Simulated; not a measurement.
# N4B4Na4S4, r2SCAN: a self-consistent calculation at fixed positions

Program: an electronic-structure code (development build), plane waves with its own PAW datasets. The cell is a known structure type with other elements put in, at an estimated volume. It was generated, and needn't be a real material.

## Input

Lengths are in Å, energies in eV and positions fractional. Keys for the starting density, mixing and convergence are left out.

```yaml
crystal:
  lattice:
    - [4.002985, 0.0, 0.0]
    - [0.0, 5.55656, 0.0]
    - [0.0, 0.0, 13.170664]
  atoms:
    - { symbol: "N", position: [0.25, 0.70826, 0.06412] }
    - { symbol: "N", position: [0.25, 0.79174, 0.56412] }
    - { symbol: "N", position: [0.75, 0.29174, 0.93588] }
    - { symbol: "N", position: [0.75, 0.20826, 0.43588] }
    - { symbol: B, position: [0.25, 0.88101, 0.11421] }
    - { symbol: B, position: [0.25, 0.61899, 0.61421] }
    - { symbol: B, position: [0.75, 0.11899, 0.88579] }
    - { symbol: B, position: [0.75, 0.38101, 0.38579] }
    - { symbol: Na, position: [0.25, 0.93949, 0.39263] }
    - { symbol: Na, position: [0.25, 0.56051, 0.89263] }
    - { symbol: Na, position: [0.75, 0.06051, 0.60737] }
    - { symbol: Na, position: [0.75, 0.43949, 0.10737] }
    - { symbol: S, position: [0.25, 0.12013, 0.18592] }
    - { symbol: S, position: [0.25, 0.37987, 0.68592] }
    - { symbol: S, position: [0.75, 0.87987, 0.81408] }
    - { symbol: S, position: [0.75, 0.62013, 0.31408] }
kpoints:
  mp_grid: { grid: [5, 3, 2], shift: [0.0, 0.0, 0.5] }
magnetization:
  spin_polarized: false
scf:
  occupations: { method: fermi_dirac }
  lower_state_search: "off"
hamiltonian:
  pseudopotentials: { kind: paw }
  xc: r2scan
basis:
  ecutwfc: 500
```

## Result

- Free energy: -11742.7864 eV per cell, -733.9242 eV per atom (its zero depends on the PAW datasets)
- Energy extrapolated to zero smearing: -11742.5234 eV per cell
- Valence electrons: 92
- k-points at the start of the run: 6
- Spin: not polarised

Electrons near each atom are the smooth valence density's integral over a sphere (radii in Å: N 1.02, B 1.15, Na 1.40, S 1.32). The spheres may overlap, only waves up to 11 Å⁻¹ are summed, and the values aren't ionic charges.

| Atom | Electrons |
|---|---|
| N 1 | 5.17 |
| N 2 | 5.17 |
| N 3 | 5.17 |
| N 4 | 5.17 |
| B 5 | 4.65 |
| B 6 | 4.65 |
| B 7 | 4.65 |
| B 8 | 4.65 |
| Na 9 | 8.30 |
| Na 10 | 8.30 |
| Na 11 | 8.30 |
| Na 12 | 8.30 |
| S 13 | 5.54 |
| S 14 | 5.54 |
| S 15 | 5.54 |
| S 16 | 5.54 |

Long-wave Fourier components of the smooth valence density, as its integral over the cell times exp(-iG·r), in electrons:

| h k l | d, Å | Re | Im |
|---|---|---|---|
| 0 0 2 | 6.585 | 7.83 | 0.00 |
| 0 1 1 | 5.120 | -17.1 | 0.00 |
| 0 1 -1 | 5.120 | -17.1 | 0.00 |
| 0 1 2 | 4.247 | -1.60 | 0.00 |
| 0 1 -2 | 4.247 | 1.60 | 0.00 |
| 0 1 3 | 3.445 | -1.46 | 0.00 |
| 0 1 -3 | 3.445 | -1.46 | 0.00 |
| 1 0 2 | 3.421 | 0.76 | 0.00 |
| 1 0 -2 | 3.421 | -0.76 | 0.00 |
| 0 0 4 | 3.293 | -31.7 | 0.00 |
| 1 1 0 | 3.248 | 20.6 | 0.00 |
| 1 -1 0 | 3.248 | -20.6 | 0.00 |
| 1 1 1 | 3.154 | -24.6 | 0.00 |
| 1 1 -1 | 3.154 | 24.6 | 0.00 |

This state isn't known to be the ground state.
